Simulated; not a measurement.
# NBi3, Hartree-Fock: a self-consistent calculation at fixed positions

Program: an electronic-structure code (development build), plane waves with its own PAW datasets. The cell is a known structure type with other elements put in, at an estimated volume. It was generated, and needn't be a real material.

## Input

Lengths are in Å, energies in eV and positions fractional. Keys for the starting density, mixing and convergence are left out.

```yaml
crystal:
  lattice:
    - [5.059256, 0.0, 0.0]
    - [0.0, 5.059256, 0.0]
    - [0.0, 0.0, 5.059256]
  atoms:
    - { symbol: "N", position: [0.0, 0.0, 0.0] }
    - { symbol: Bi, position: [0.5, 0.0, 0.0] }
    - { symbol: Bi, position: [0.0, 0.5, 0.0] }
    - { symbol: Bi, position: [0.0, 0.0, 0.5] }
kpoints:
  mp_grid: { grid: [2, 2, 2], shift: [0, 0, 0] }
magnetization:
  spin_polarized: false
scf:
  occupations: { method: fermi_dirac }
hamiltonian:
  pseudopotentials: { kind: paw }
  xc: hf
basis:
  ecutwfc: 420
```

## Result

The hybrid ran on the mesh above. Its free energy and density were then corrected to a 4×4×4 mesh, by adding the change that a PBE run showed between the two meshes.

- Free energy: -37149.7250 eV per cell, -9287.4313 eV per atom (its zero depends on the PAW datasets)
- Valence electrons: 50
- k-points at the start of the run: 4
- Spin: not polarised

Electrons near each atom are the smooth valence density's integral over a sphere (radii in Å: N 1.02, Bi 1.40). The spheres may overlap, only waves up to 11 Å⁻¹ are summed, and the values aren't ionic charges.

| Atom | Electrons |
|---|---|
| N 1 | 4.83 |
| Bi 2 | 12.53 |
| Bi 3 | 12.53 |
| Bi 4 | 12.53 |

Long-wave Fourier components of the smooth valence density, as its integral over the cell times exp(-iG·r), in electrons:

| h k l | d, Å | Re | Im |
|---|---|---|---|
| 0 0 1 | 5.059 | 16.0 | 0.00 |
| 0 1 0 | 5.059 | 16.0 | 0.00 |
| 1 0 0 | 5.059 | 16.0 | 0.00 |
| 0 1 1 | 3.577 | -5.15 | 0.00 |
| 0 1 -1 | 3.577 | -5.15 | 0.00 |
| 1 0 1 | 3.577 | -5.15 | 0.00 |
| 1 0 -1 | 3.577 | -5.15 | 0.00 |
| 1 1 0 | 3.577 | -5.15 | 0.00 |
| 1 -1 0 | 3.577 | -5.15 | 0.00 |
| 1 1 1 | 2.921 | -19.3 | 0.00 |
| 1 1 -1 | 2.921 | -19.3 | 0.00 |
| 1 -1 1 | 2.921 | -19.3 | 0.00 |
| 1 -1 -1 | 2.921 | -19.3 | 0.00 |
| 0 0 2 | 2.530 | 22.1 | 0.00 |

This state isn't known to be the ground state.
